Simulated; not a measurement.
# H2Cl8S2, r2SCAN: a self-consistent calculation at fixed positions

Program: an electronic-structure code (development build), plane waves with its own PAW datasets. The cell is a slab in vacuum. It was generated, and needn't be a real material.

## Input

Lengths are in Å, energies in eV and positions fractional. Keys for the starting density, mixing and convergence are left out.

```yaml
crystal:
  lattice:
    - [6.132039, 0.0, 0.0]
    - [-3.094043, -7.406865, 0.0]
    - [0.0, 0.0, 19.214656]
  atoms:
    - { symbol: H, position: [0.1278, 0.584261, 0.328901] }
    - { symbol: H, position: [0.853032, 0.129563, 0.158359] }
    - { symbol: Cl, position: [0.074537, 0.329059, 0.335115] }
    - { symbol: Cl, position: [0.918312, 0.381308, 0.150411] }
    - { symbol: Cl, position: [0.104377, 0.075849, 0.015268] }
    - { symbol: Cl, position: [0.894407, 0.851277, 0.119777] }
    - { symbol: S, position: [0.295448, 0.569942, 0.233619] }
    - { symbol: S, position: [0.699039, 0.140278, 0.256468] }
    - { symbol: Cl, position: [0.439413, 0.677254, 0.048014] }
    - { symbol: Cl, position: [0.549298, 0.231596, 0.083929] }
    - { symbol: Cl, position: [0.744704, 0.715538, 0.29841] }
    - { symbol: Cl, position: [0.233999, 0.992348, 0.191567] }
kpoints:
  mp_grid: { grid: [3, 3, 1], shift: [0.0, 0.5, 0.0] }
magnetization:
  spin_polarized: false
scf:
  occupations: { method: fermi_dirac }
  lower_state_search: "off"
hamiltonian:
  pseudopotentials: { kind: paw }
  xc: r2scan
basis:
  ecutwfc: 500
```

## Result

- Free energy: -10501.7397 eV per cell, -875.1450 eV per atom (its zero depends on the PAW datasets)
- Energy extrapolated to zero smearing: -10501.4788 eV per cell
- Valence electrons: 70
- k-points at the start of the run: 5
- Spin: not polarised

Electrons near each atom are the smooth valence density's integral over a sphere (radii in Å: H 0.66, Cl 1.28, S 1.32). The spheres may overlap, only waves up to 11 Å⁻¹ are summed, and the values aren't ionic charges.

| Atom | Electrons |
|---|---|
| H 1 | 0.38 |
| H 2 | 0.38 |
| Cl 3 | 5.97 |
| Cl 4 | 5.96 |
| Cl 5 | 5.90 |
| Cl 6 | 5.89 |
| S 7 | 4.69 |
| S 8 | 4.74 |
| Cl 9 | 5.93 |
| Cl 10 | 5.93 |
| Cl 11 | 5.97 |
| Cl 12 | 5.97 |

Long-wave Fourier components of the smooth valence density, as the integral over the cell of the density times exp(-iG·r), in electrons:

| h k l | d, Å | Re | Im |
|---|---|---|---|
| 0 0 1 | 19.215 | 25.8 | -48.6 |
| 0 0 2 | 9.607 | -11.5 | -18.9 |
| 0 1 0 | 7.407 | 3.01 | -3.55 |
| 0 1 1 | 6.911 | 5.40 | -0.10 |
| 0 1 -1 | 6.911 | 9.66 | -1.30 |
| 0 0 3 | 6.405 | 4.60 | -3.04 |
| 0 1 2 | 5.866 | 3.73 | -6.81 |
| 0 1 -2 | 5.866 | 4.58 | 6.05 |
| 1 -1 0 | 5.673 | 3.71 | 5.38 |
| 1 0 0 | 5.658 | 6.63 | 0.00 |
| 1 -1 1 | 5.441 | 7.89 | -2.90 |
| 1 -1 -1 | 5.441 | -0.97 | -5.45 |
| 1 0 1 | 5.428 | 0.96 | -8.19 |
| 1 0 -1 | 5.428 | -4.16 | 3.39 |

This state isn't known to be the ground state.
